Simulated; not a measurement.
# O4S12Na11P4, r2SCAN: a self-consistent calculation at fixed positions

Program: an electronic-structure code (development build), plane waves with its own PAW datasets. The cell is a crystal's, with a point defect. It was generated, and needn't be a real material.

## Input

Lengths are in Å, energies in eV and positions fractional. Keys for the starting density, mixing and convergence are left out.

```yaml
crystal:
  lattice:
    - [4.801612, 6.059712, -0.220587]
    - [4.618534, -5.908913, -0.091372]
    - [0.389177, 0.132777, -12.296004]
  atoms:
    - { symbol: O, position: [0.801765, 0.190011, 0.193309] }
    - { symbol: O, position: [0.808846, 0.195072, 0.690217] }
    - { symbol: O, position: [0.191513, 0.802414, 0.445258] }
    - { symbol: O, position: [0.197018, 0.804905, 0.942877] }
    - { symbol: S, position: [0.620226, 0.383015, 0.365428] }
    - { symbol: S, position: [0.621222, 0.382595, 0.864742] }
    - { symbol: S, position: [0.38442, 0.620163, 0.114288] }
    - { symbol: S, position: [0.384335, 0.618184, 0.615198] }
    - { symbol: Na, position: [0.313544, 0.081424, 0.374648] }
    - { symbol: Na, position: [0.312508, 0.081736, 0.876303] }
    - { symbol: Na, position: [0.685651, 0.921064, 0.626309] }
    - { symbol: Na, position: [0.918989, 0.688397, 0.376419] }
    - { symbol: Na, position: [0.912996, 0.67975, 0.875599] }
    - { symbol: Na, position: [0.081798, 0.313229, 0.127294] }
    - { symbol: Na, position: [0.081144, 0.318002, 0.621137] }
    - { symbol: S, position: [0.686041, 0.951447, 0.386282] }
    - { symbol: S, position: [0.686008, 0.94975, 0.887426] }
    - { symbol: S, position: [0.316155, 0.045502, 0.137085] }
    - { symbol: S, position: [0.313816, 0.044563, 0.637372] }
    - { symbol: S, position: [0.045079, 0.307898, 0.388716] }
    - { symbol: S, position: [0.048573, 0.312882, 0.886524] }
    - { symbol: S, position: [0.953173, 0.685245, 0.136391] }
    - { symbol: S, position: [0.956655, 0.689802, 0.637562] }
    - { symbol: P, position: [0.795349, 0.210959, 0.320258] }
    - { symbol: P, position: [0.792131, 0.204689, 0.828242] }
    - { symbol: P, position: [0.204159, 0.794092, 0.072535] }
    - { symbol: P, position: [0.204535, 0.790198, 0.574263] }
    - { symbol: Na, position: [0.361928, 0.628326, 0.353871] }
    - { symbol: Na, position: [0.366759, 0.63308, 0.85197] }
    - { symbol: Na, position: [0.630799, 0.369795, 0.101811] }
    - { symbol: Na, position: [0.633494, 0.36156, 0.605064] }
kpoints:
  mp_grid: { grid: [3, 3, 2], shift: [0.5, 0.0, 0.0] }
magnetization:
  spin_polarized: false
scf:
  occupations: { method: fermi_dirac }
  lower_state_search: "off"
hamiltonian:
  pseudopotentials: { kind: paw }
  xc: r2scan
basis:
  ecutwfc: 500
```

## Result

- Free energy: -32584.5734 eV per cell, -1051.1153 eV per atom (its zero depends on the PAW datasets)
- Energy extrapolated to zero smearing: -32584.4238 eV per cell
- Valence electrons: 215
- k-points at the start of the run: 10
- Spin: not polarised

Electrons near each atom are the smooth valence density's integral over a sphere (radii in Å: O 0.95, S 1.32, Na 1.40, P 1.39). The spheres may overlap, only waves up to 11 Å⁻¹ are summed, and the values aren't ionic charges.

| Atom | Electrons |
|---|---|
| O 1 | 5.81 |
| O 2 | 5.75 |
| O 3 | 5.84 |
| O 4 | 5.84 |
| S 5 | 5.40 |
| S 6 | 5.42 |
| S 7 | 5.30 |
| S 8 | 5.37 |
| Na 9 | 8.28 |
| Na 10 | 8.31 |
| Na 11 | 8.28 |
| Na 12 | 8.25 |
| Na 13 | 8.24 |
| Na 14 | 8.28 |
| Na 15 | 8.30 |
| S 16 | 5.41 |
| S 17 | 5.46 |
| S 18 | 5.38 |
| S 19 | 5.42 |
| S 20 | 5.38 |
| S 21 | 5.37 |
| S 22 | 5.42 |
| S 23 | 5.51 |
| P 24 | 6.18 |
| P 25 | 5.76 |
| P 26 | 6.11 |
| P 27 | 6.18 |
| Na 28 | 8.22 |
| Na 29 | 8.23 |
| Na 30 | 8.19 |
| Na 31 | 8.22 |

Long-wave Fourier components of the smooth valence density, as the integral over the cell of the density times exp(-iG·r), in electrons:

| h k l | d, Å | Re | Im |
|---|---|---|---|
| 0 0 1 | 12.274 | -6.16 | 6.21 |
| 1 0 0 | 7.503 | 5.97 | -7.44 |
| 0 1 0 | 7.286 | -4.79 | -4.05 |
| 1 0 1 | 6.592 | -4.06 | -7.25 |
| 0 1 1 | 6.371 | -8.05 | 2.23 |
| 1 0 -1 | 6.228 | 6.67 | -2.31 |
| 0 1 -1 | 6.165 | -1.89 | -7.17 |
| 0 0 2 | 6.137 | 0.58 | 7.75 |
| 1 -1 0 | 5.981 | -29.8 | -7.61 |
| 1 -1 1 | 5.420 | -5.47 | -5.95 |
| 1 -1 -1 | 5.335 | 5.23 | -5.86 |
| 1 0 2 | 4.907 | 9.17 | -19.3 |
| 0 1 2 | 4.783 | -20.0 | 22.2 |
| 1 1 0 | 4.701 | 16.9 | -4.25 |

This state isn't known to be the ground state.
